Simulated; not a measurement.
# Ce3Pd3Mg3, r2SCAN: a self-consistent calculation at fixed positions

Program: an electronic-structure code (development build), plane waves with its own PAW datasets. The cell is strained, with displaced atoms. It was generated, and needn't be a real material.

## Input

Lengths are in Å, energies in eV and positions fractional. Keys for the starting density, mixing and convergence are left out.

```yaml
crystal:
  lattice:
    - [3.913237, 6.673679, 0.052301]
    - [-3.907285, 6.670243, 0.063124]
    - [-0.005788, 0.035641, 4.14994]
  atoms:
    - { symbol: Ce, position: [0.572878, 0.390661, 0.520842] }
    - { symbol: Ce, position: [0.406265, 0.022469, 0.469782] }
    - { symbol: Ce, position: [0.015987, 0.609886, 0.457455] }
    - { symbol: Pd, position: [0.99438, 0.973119, 0.551888] }
    - { symbol: Mg, position: [0.242874, 0.778154, 0.008465] }
    - { symbol: Mg, position: [0.73449, 0.992763, 0.003047] }
    - { symbol: Mg, position: [0.016839, 0.225511, 0.954504] }
    - { symbol: Pd, position: [0.350719, 0.316512, 0.957705] }
    - { symbol: Pd, position: [0.669369, 0.713591, 0.971969] }
kpoints:
  mp_grid: { grid: [3, 3, 4], shift: [0.0, 0.5, 0.0] }
magnetization:
  spin_polarized: false
scf:
  occupations: { method: fermi_dirac, width: 0.0108 }
  lower_state_search: standard
hamiltonian:
  pseudopotentials: { kind: paw }
  xc: r2scan
basis:
  ecutwfc: 500
```

## Result

- Free energy: -46508.8660 eV per cell, -5167.6518 eV per atom (its zero depends on the PAW datasets)
- Energy extrapolated to zero smearing: -46508.8619 eV per cell
- Valence electrons: 120
- k-points at the start of the run: 19
- Spin: not polarised

Electrons near each atom are the smooth valence density's integral over a sphere (radii in Å: Ce 1.40, Pd 1.40, Mg 1.40). The spheres may overlap, only waves up to 11 Å⁻¹ are summed, and the values aren't ionic charges.

| Atom | Electrons |
|---|---|
| Ce 1 | 9.27 |
| Ce 2 | 9.31 |
| Ce 3 | 9.28 |
| Pd 4 | 17.38 |
| Mg 5 | 9.02 |
| Mg 6 | 9.20 |
| Mg 7 | 8.92 |
| Pd 8 | 17.42 |
| Pd 9 | 17.30 |

Long-wave Fourier components of the smooth valence density, as its integral over the cell times exp(-iG·r), in electrons:

| h k l | d, Å | Re | Im |
|---|---|---|---|
| 1 0 0 | 6.750 | 0.24 | -1.36 |
| 0 1 0 | 6.744 | 12.7 | 2.83 |
| 1 1 0 | 6.671 | -2.15 | 10.2 |
| 0 0 1 | 4.149 | 17.9 | 10.3 |
| 1 -1 0 | 3.910 | 26.9 | -1.05 |
| 2 1 0 | 3.868 | 24.3 | -8.47 |
| 1 2 0 | 3.865 | 21.6 | -1.16 |
| 0 1 1 | 3.552 | -3.15 | 2.32 |
| 1 1 1 | 3.551 | -17.5 | -0.55 |
| 1 0 1 | 3.545 | -15.6 | 3.01 |
| 1 0 -1 | 3.525 | -14.6 | -0.86 |
| 0 1 -1 | 3.517 | -11.2 | -1.43 |
| 1 1 -1 | 3.497 | -18.1 | -6.89 |
| 2 0 0 | 3.375 | 5.33 | -1.82 |

This state isn't known to be the ground state.
